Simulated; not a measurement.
# Cu4B2O8, PBE +U: a self-consistent calculation at fixed positions

Program: an electronic-structure code (development build), plane waves with its own PAW datasets. The cell is a known structure type with other elements put in, at an estimated volume. It was generated, and needn't be a real material.

## Input

Lengths are in Å, energies in eV and positions fractional. Keys for the starting density, mixing and convergence are left out.

```yaml
crystal:
  lattice:
    - [0.0, 3.93379321, 3.93379321]
    - [3.93379321, 0.0, 3.93379321]
    - [3.93379321, 3.93379321, 0.0]
  atoms:
    - { symbol: Cu, position: [0.625, 0.625, 0.625], spin: 1.0 }
    - { symbol: Cu, position: [0.125, 0.625, 0.625], spin: 1.0 }
    - { symbol: Cu, position: [0.625, 0.625, 0.125], spin: 1.0 }
    - { symbol: Cu, position: [0.625, 0.125, 0.625], spin: 1.0 }
    - { symbol: B, position: [0.0, 0.0, 0.0] }
    - { symbol: B, position: [0.25, 0.25, 0.25] }
    - { symbol: O, position: [0.3685, 0.3685, 0.3685] }
    - { symbol: O, position: [0.3555, 0.8815, 0.8815] }
    - { symbol: O, position: [0.3685, 0.3685, 0.8945] }
    - { symbol: O, position: [0.8815, 0.3555, 0.8815] }
    - { symbol: O, position: [0.8945, 0.3685, 0.3685] }
    - { symbol: O, position: [0.8815, 0.8815, 0.8815] }
    - { symbol: O, position: [0.3685, 0.8945, 0.3685] }
    - { symbol: O, position: [0.8815, 0.8815, 0.3555] }
kpoints:
  mp_grid: { grid: [4, 4, 4], shift: [0.0, 0.0, 0.0] }
magnetization:
  spin_polarized: true
scf:
  occupations: { method: fermi_dirac }
hamiltonian:
  pseudopotentials: { kind: paw }
  xc: pbe
  hubbard: { projectors: atomic, sites: [{ species: Cu, l: d, u_eff: 3.92 }] }
basis:
  ecutwfc: 420
```

## Result

- Free energy: -31340.8031 eV per cell, -2238.6288 eV per atom (its zero depends on the PAW datasets)
- Energy extrapolated to zero smearing: -31340.7068 eV per cell
- Valence electrons: 130
- k-points at the start of the run: 8
- Spin: collinear
- Total spin moment of the cell: about 5.9 μB

Electrons near each atom are the smooth valence density's integral over a sphere (radii in Å: Cu 1.40, B 1.15, O 0.95). The spheres may overlap, only waves up to 11 Å⁻¹ are summed, and the values aren't ionic charges. The spin moments are the program's own, from other spheres that don't overlap.

| Atom | Electrons | Spin moment, μB |
|---|---|---|
| Cu 1 | 19.15 | 0.69 |
| Cu 2 | 19.15 | 0.69 |
| Cu 3 | 19.15 | 0.69 |
| Cu 4 | 19.15 | 0.69 |
| B 5 | 3.48 | 0.00 |
| B 6 | 3.48 | 0.00 |
| O 7 | 5.70 | 0.32 |
| O 8 | 5.70 | 0.32 |
| O 9 | 5.70 | 0.32 |
| O 10 | 5.70 | 0.32 |
| O 11 | 5.70 | 0.32 |
| O 12 | 5.70 | 0.32 |
| O 13 | 5.70 | 0.32 |
| O 14 | 5.70 | 0.32 |

Long-wave Fourier components of the smooth valence density, as its integral over the cell times exp(-iG·r), in electrons:

| h k l | d, Å | Re | Im |
|---|---|---|---|
| 0 0 1 | 4.542 | -19.7 | 19.7 |
| 0 1 0 | 4.542 | -19.7 | 19.7 |
| 1 0 0 | 4.542 | -19.7 | 19.7 |
| 1 1 1 | 4.542 | -19.7 | -19.7 |
| 0 1 -1 | 2.782 | 2.05 | 0.00 |
| 1 0 -1 | 2.782 | 2.05 | 0.00 |
| 1 1 2 | 2.782 | 2.05 | 0.00 |
| 1 2 1 | 2.782 | 2.05 | 0.00 |
| 1 -1 0 | 2.782 | 2.05 | 0.00 |
| 2 1 1 | 2.782 | 2.05 | 0.00 |
| 0 1 2 | 2.372 | 19.2 | 19.2 |
| 0 2 1 | 2.372 | 19.2 | 19.2 |
| 1 0 2 | 2.372 | 19.2 | 19.2 |
| 1 1 -1 | 2.372 | 19.2 | -19.2 |

This state isn't known to be the ground state.
